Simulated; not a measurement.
# Ga2F5Te, a composed functional: a self-consistent calculation at fixed positions

Program: an electronic-structure code (development build), plane waves with its own PAW datasets. The cell is a crystal's, with a point defect. It was generated, and needn't be a real material.

## Input

Lengths are in Å, energies in eV and positions fractional. Keys for the starting density, mixing and convergence are left out.

```yaml
crystal:
  lattice:
    - [5.341362, -0.003363, -0.000886]
    - [-2.673593, 4.603084, -0.00396]
    - [-2.672418, 1.53109, 4.590719]
  atoms:
    - { symbol: Ga, position: [0.963733, 0.997312, 0.981832] }
    - { symbol: Ga, position: [0.524954, 0.506025, 0.515153] }
    - { symbol: F, position: [0.16115, 0.647178, 0.245545] }
    - { symbol: F, position: [0.353145, 0.265321, 0.22352] }
    - { symbol: F, position: [0.732715, 0.859231, 0.256424] }
    - { symbol: F, position: [0.845806, 0.358225, 0.743843] }
    - { symbol: F, position: [0.647318, 0.764018, 0.772647] }
    - { symbol: Te, position: [0.260752, 0.140554, 0.776433] }
kpoints:
  mp_grid: { grid: [4, 4, 4], shift: [0.0, 0.5, 0.0] }
magnetization:
  spin_polarized: false
scf:
  occupations: { method: fermi_dirac }
  lower_state_search: "off"
hamiltonian:
  pseudopotentials: { kind: paw }
  xc: { exchange: r2scan, correlation: pbesol }
basis:
  ecutwfc: 500
```

## Result

- Free energy: -18648.3198 eV per cell, -2331.0400 eV per atom (its zero depends on the PAW datasets)
- Energy extrapolated to zero smearing: -18648.2660 eV per cell
- Valence electrons: 77
- k-points at the start of the run: 32
- Spin: not polarised

Electrons near each atom are the smooth valence density's integral over a sphere (radii in Å: Ga 1.40, F 0.96, Te 1.40). The spheres may overlap, only waves up to 11 Å⁻¹ are summed, and the values aren't ionic charges.

| Atom | Electrons |
|---|---|
| Ga 1 | 13.34 |
| Ga 2 | 13.00 |
| F 3 | 6.75 |
| F 4 | 6.74 |
| F 5 | 6.76 |
| F 6 | 6.81 |
| F 7 | 6.83 |
| Te 8 | 14.85 |

Long-wave Fourier components of the smooth valence density, as its integral over the cell times exp(-iG·r), in electrons:

| h k l | d, Å | Re | Im |
|---|---|---|---|
| 0 0 1 | 4.592 | 3.65 | 8.24 |
| 1 -1 -1 | 4.381 | -3.43 | -3.96 |
| 1 0 0 | 4.376 | -2.33 | -2.26 |
| 0 1 0 | 4.367 | 3.84 | -3.86 |
| 1 -1 0 | 3.839 | 29.6 | -1.61 |
| 1 0 -1 | 3.837 | 21.1 | -2.15 |
| 0 1 1 | 3.823 | 31.6 | 2.80 |
| 1 -1 -2 | 2.761 | 10.1 | -1.16 |
| 0 1 -1 | 2.760 | 9.15 | -4.41 |
| 1 0 1 | 2.759 | 12.2 | -1.13 |
| 2 -1 -1 | 2.671 | -1.02 | 2.75 |
| 1 -2 -1 | 2.662 | 4.94 | -3.28 |
| 1 1 0 | 2.659 | 0.50 | -1.02 |
| 1 -1 1 | 2.367 | 5.49 | 5.10 |

This state isn't known to be the ground state.
